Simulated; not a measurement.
# Zn10Ag17Au5In4, PBEsol: a self-consistent calculation at fixed positions

Program: an electronic-structure code (development build), plane waves with its own PAW datasets. The cell is a stack of two films. It was generated, and needn't be a real material.

## Input

Lengths are in Å, energies in eV and positions fractional. Keys for the starting density, mixing and convergence are left out.

```yaml
crystal:
  lattice:
    - [4.310464, 0.025259, 0.009803]
    - [-0.033373, -6.087197, -0.12404]
    - [0.04628, 0.443224, 22.411614]
  atoms:
    - { symbol: Zn, position: [0.413821, 0.357133, 0.047075] }
    - { symbol: Zn, position: [0.897426, 0.856594, 0.145572] }
    - { symbol: Zn, position: [0.354844, 0.347956, 0.248309] }
    - { symbol: Zn, position: [0.914983, 0.845207, 0.354801] }
    - { symbol: Zn, position: [0.392755, 0.353177, 0.470134] }
    - { symbol: Zn, position: [0.394771, 0.852979, 0.063894] }
    - { symbol: Zn, position: [0.908627, 0.350591, 0.144691] }
    - { symbol: Zn, position: [0.463504, 0.881216, 0.255547] }
    - { symbol: Zn, position: [0.908904, 0.36484, 0.351575] }
    - { symbol: Zn, position: [0.398617, 0.865349, 0.455683] }
    - { symbol: Ag, position: [0.904867, 0.108762, 0.049933] }
    - { symbol: Ag, position: [0.416163, 0.601139, 0.155361] }
    - { symbol: Ag, position: [0.901646, 0.129698, 0.246227] }
    - { symbol: Ag, position: [0.382392, 0.592628, 0.353603] }
    - { symbol: Ag, position: [0.871203, 0.090746, 0.453713] }
    - { symbol: Au, position: [0.900491, 0.596336, 0.04534] }
    - { symbol: Au, position: [0.386626, 0.094916, 0.135705] }
    - { symbol: Au, position: [0.892594, 0.601691, 0.247154] }
    - { symbol: Au, position: [0.397933, 0.11449, 0.354149] }
    - { symbol: Au, position: [0.911628, 0.627484, 0.457041] }
    - { symbol: Ag, position: [0.142787, 0.46065, 0.70136] }
    - { symbol: Ag, position: [0.117924, 0.455591, 0.951951] }
    - { symbol: Ag, position: [0.128789, 0.978509, 0.720441] }
    - { symbol: Ag, position: [0.113328, 0.943388, 0.944429] }
    - { symbol: Ag, position: [0.676893, 0.934706, 0.541684] }
    - { symbol: Ag, position: [0.616108, 0.990243, 0.790674] }
    - { symbol: Ag, position: [0.646464, 0.456508, 0.547125] }
    - { symbol: Ag, position: [0.6566, 0.45473, 0.788367] }
    - { symbol: In, position: [0.150527, 0.217444, 0.586021] }
    - { symbol: In, position: [0.169589, 0.212764, 0.824018] }
    - { symbol: In, position: [0.63032, 0.72947, 0.676681] }
    - { symbol: In, position: [0.657797, 0.705183, 0.900321] }
    - { symbol: Ag, position: [0.627779, 0.210369, 0.666974] }
    - { symbol: Ag, position: [0.616539, 0.210218, 0.909598] }
    - { symbol: Ag, position: [0.053499, 0.712582, 0.585568] }
    - { symbol: Ag, position: [0.130965, 0.7302, 0.828353] }
kpoints:
  mp_grid: { grid: [4, 3, 1], shift: [0.0, 0.5, 0.0] }
magnetization:
  spin_polarized: false
scf:
  occupations: { method: methfessel_paxton, width: 0.1312 }
  lower_state_search: "off"
hamiltonian:
  pseudopotentials: { kind: paw }
  xc: pbesol
basis:
  ecutwfc: 420
```

## Result

- Free energy: -247820.2972 eV per cell, -6883.8971 eV per atom (its zero depends on the PAW datasets)
- Energy extrapolated to zero smearing: -247820.2941 eV per cell
- Valence electrons: 590
- k-points at the start of the run: 7
- Spin: not polarised

Electrons near each atom are the smooth valence density's integral over a sphere (radii in Å: Zn 1.40, Ag 1.40, Au 1.40, In 1.40). The spheres may overlap, only waves up to 11 Å⁻¹ are summed, and the values aren't ionic charges.

| Atom | Electrons |
|---|---|
| Zn 1 | 11.48 |
| Zn 2 | 11.47 |
| Zn 3 | 11.53 |
| Zn 4 | 11.38 |
| Zn 5 | 11.68 |
| Zn 6 | 11.86 |
| Zn 7 | 11.49 |
| Zn 8 | 11.43 |
| Zn 9 | 11.41 |
| Zn 10 | 11.66 |
| Ag 11 | 18.29 |
| Ag 12 | 18.27 |
| Ag 13 | 18.29 |
| Ag 14 | 18.22 |
| Ag 15 | 18.39 |
| Au 16 | 18.08 |
| Au 17 | 18.26 |
| Au 18 | 17.96 |
| Au 19 | 17.96 |
| Au 20 | 18.03 |
| Ag 21 | 18.17 |
| Ag 22 | 18.29 |
| Ag 23 | 18.24 |
| Ag 24 | 18.15 |
| Ag 25 | 18.51 |
| Ag 26 | 18.34 |
| Ag 27 | 18.53 |
| Ag 28 | 18.17 |
| In 29 | 11.57 |
| In 30 | 11.71 |
| In 31 | 11.55 |
| In 32 | 11.61 |
| Ag 33 | 18.15 |
| Ag 34 | 18.14 |
| Ag 35 | 18.31 |
| Ag 36 | 18.22 |

Long-wave Fourier components of the smooth valence density, as its integral over the cell times exp(-iG·r), in electrons:

| h k l | d, Å | Re | Im |
|---|---|---|---|
| 0 0 1 | 22.398 | -1.99 | -8.79 |
| 0 0 2 | 11.199 | -3.40 | -2.55 |
| 0 0 3 | 7.466 | -16.8 | -17.6 |
| 0 1 0 | 6.083 | 2.73 | -4.74 |
| 0 1 -1 | 5.931 | 0.95 | -12.9 |
| 0 1 1 | 5.812 | 3.29 | -4.80 |
| 0 0 4 | 5.599 | 7.85 | -7.96 |
| 0 1 -2 | 5.438 | 2.28 | 1.34 |
| 0 1 2 | 5.258 | -4.56 | 11.9 |
| 0 1 -3 | 4.811 | -8.52 | -3.33 |
| 0 1 3 | 4.626 | -8.60 | -31.7 |
| 0 0 5 | 4.480 | -19.1 | 9.45 |
| 1 0 0 | 4.310 | 18.1 | 15.6 |
| 1 0 1 | 4.236 | 10.1 | -21.6 |

This state isn't known to be the ground state.
